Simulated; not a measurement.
# Ca2Sn2K6, r2SCAN: a self-consistent calculation at fixed positions

Program: an electronic-structure code (development build), plane waves with its own PAW datasets. The cell is a known structure type with other elements put in, at an estimated volume. It was generated, and needn't be a real material.

## Input

Lengths are in Å, energies in eV and positions fractional. Keys for the starting density, mixing and convergence are left out.

```yaml
crystal:
  lattice:
    - [3.291459, -2.354714, -5.952929]
    - [0.0, 4.047008, -5.952929]
    - [4.579801, 2.354714, 5.952929]
  atoms:
    - { symbol: Ca, position: [0.367, 0.367, 0.101] }
    - { symbol: Ca, position: [0.633, 0.633, 0.899] }
    - { symbol: Sn, position: [0.1553, 0.1553, 0.4659] }
    - { symbol: Sn, position: [0.8447, 0.8447, 0.5341] }
    - { symbol: K, position: [0.553, 0.96, 0.713] }
    - { symbol: K, position: [0.2, 0.553, 0.713] }
    - { symbol: K, position: [0.96, 0.2, 0.713] }
    - { symbol: K, position: [0.447, 0.04, 0.287] }
    - { symbol: K, position: [0.8, 0.447, 0.287] }
    - { symbol: K, position: [0.04, 0.8, 0.287] }
kpoints:
  mp_grid: { grid: [3, 3, 3], shift: [0.0, 0.0, 0.0] }
magnetization:
  spin_polarized: false
scf:
  occupations: { method: fermi_dirac }
  lower_state_search: "off"
hamiltonian:
  pseudopotentials: { kind: paw }
  xc: r2scan
basis:
  ecutwfc: 500
```

## Result

- Free energy: -24958.0118 eV per cell, -2495.8012 eV per atom (its zero depends on the PAW datasets)
- Energy extrapolated to zero smearing: -24957.8303 eV per cell
- Valence electrons: 102
- k-points at the start of the run: 6
- Spin: not polarised

Electrons near each atom are the smooth valence density's integral over a sphere (radii in Å: Ca 1.40, Sn 1.40, K 1.40). The spheres may overlap, only waves up to 11 Å⁻¹ are summed, and the values aren't ionic charges.

| Atom | Electrons |
|---|---|
| Ca 1 | 8.44 |
| Ca 2 | 8.44 |
| Sn 3 | 12.64 |
| Sn 4 | 12.64 |
| K 5 | 8.12 |
| K 6 | 8.12 |
| K 7 | 8.12 |
| K 8 | 8.12 |
| K 9 | 8.12 |
| K 10 | 8.12 |

Long-wave Fourier components of the smooth valence density, as its integral over the cell times exp(-iG·r), in electrons:

| h k l | d, Å | Re | Im |
|---|---|---|---|
| 0 0 1 | 6.685 | -21.3 | 0.00 |
| 0 1 0 | 5.953 | 7.57 | 0.00 |
| 1 0 0 | 5.953 | 7.57 | 0.00 |
| 1 1 -1 | 5.953 | 7.57 | 0.00 |
| 1 0 -1 | 5.294 | -16.5 | 0.00 |
| 0 1 -1 | 5.294 | -16.5 | 0.00 |
| 1 1 0 | 5.294 | -16.5 | 0.00 |
| 1 1 -2 | 3.907 | -24.0 | 0.00 |
| 0 1 1 | 3.907 | -24.0 | 0.00 |
| 1 0 1 | 3.907 | -24.0 | 0.00 |
| 1 -1 0 | 3.599 | 15.7 | 0.00 |
| 2 1 -1 | 3.599 | 15.7 | 0.00 |
| 1 2 -1 | 3.599 | 15.7 | 0.00 |
| 1 0 -2 | 3.373 | 7.60 | 0.00 |

This state isn't known to be the ground state.
